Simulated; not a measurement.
# Cl2O2Sc2, PBE0: a self-consistent calculation at fixed positions

Program: an electronic-structure code (development build), plane waves with its own PAW datasets. The cell is a known structure type with other elements put in, at an estimated volume. It was generated, and needn't be a real material.

## Input

Lengths are in Å, energies in eV and positions fractional. Keys for the starting density, mixing and convergence are left out.

```yaml
crystal:
  lattice:
    - [3.486663, 0.0, 0.0]
    - [0.0, 3.883202, 0.0]
    - [0.0, 0.0, 8.543575]
  atoms:
    - { symbol: Cl, position: [0.25, 0.25, 0.16758] }
    - { symbol: Cl, position: [0.75, 0.75, 0.83242] }
    - { symbol: O, position: [0.75, 0.75, 0.4679] }
    - { symbol: O, position: [0.25, 0.25, 0.5321] }
    - { symbol: Sc, position: [0.75, 0.25, 0.39341] }
    - { symbol: Sc, position: [0.25, 0.75, 0.60659] }
kpoints:
  mp_grid: { grid: [3, 3, 1], shift: [0, 0, 0] }
magnetization:
  spin_polarized: false
scf:
  occupations: { method: fermi_dirac }
hamiltonian:
  pseudopotentials: { kind: paw }
  xc: pbe0
basis:
  ecutwfc: 420
```

## Result

The hybrid ran on the mesh above. Its free energy and density were then corrected to a 5×5×2 mesh, by adding the change that a PBE run showed between the two meshes.

- Free energy: -7581.2863 eV per cell, -1263.5477 eV per atom (its zero depends on the PAW datasets)
- Valence electrons: 48
- k-points at the start of the run: 4
- Spin: not polarised

Electrons near each atom are the smooth valence density's integral over a sphere (radii in Å: Cl 1.28, O 0.95, Sc 1.40). The spheres may overlap, only waves up to 11 Å⁻¹ are summed, and the values aren't ionic charges.

| Atom | Electrons |
|---|---|
| Cl 1 | 6.23 |
| Cl 2 | 6.23 |
| O 3 | 5.84 |
| O 4 | 5.84 |
| Sc 5 | 9.89 |
| Sc 6 | 9.89 |

Long-wave Fourier components of the smooth valence density, as its integral over the cell times exp(-iG·r), in electrons:

| h k l | d, Å | Re | Im |
|---|---|---|---|
| 0 0 1 | 8.544 | -20.6 | 0.00 |
| 0 0 2 | 4.272 | 8.27 | 0.00 |
| 0 1 1 | 3.535 | -14.2 | 0.00 |
| 0 1 -1 | 3.535 | 14.2 | 0.00 |
| 1 0 1 | 3.228 | 3.20 | 0.00 |
| 1 0 -1 | 3.228 | -3.20 | 0.00 |
| 0 1 2 | 2.873 | 2.70 | 0.00 |
| 0 1 -2 | 2.873 | -2.70 | 0.00 |
| 0 0 3 | 2.848 | -8.85 | 0.00 |
| 1 0 2 | 2.701 | -19.5 | 0.00 |
| 1 0 -2 | 2.701 | 19.5 | 0.00 |
| 1 1 0 | 2.594 | -2.81 | 0.00 |
| 1 -1 0 | 2.594 | 2.81 | 0.00 |
| 1 1 1 | 2.482 | -2.87 | 0.00 |

This state isn't known to be the ground state.
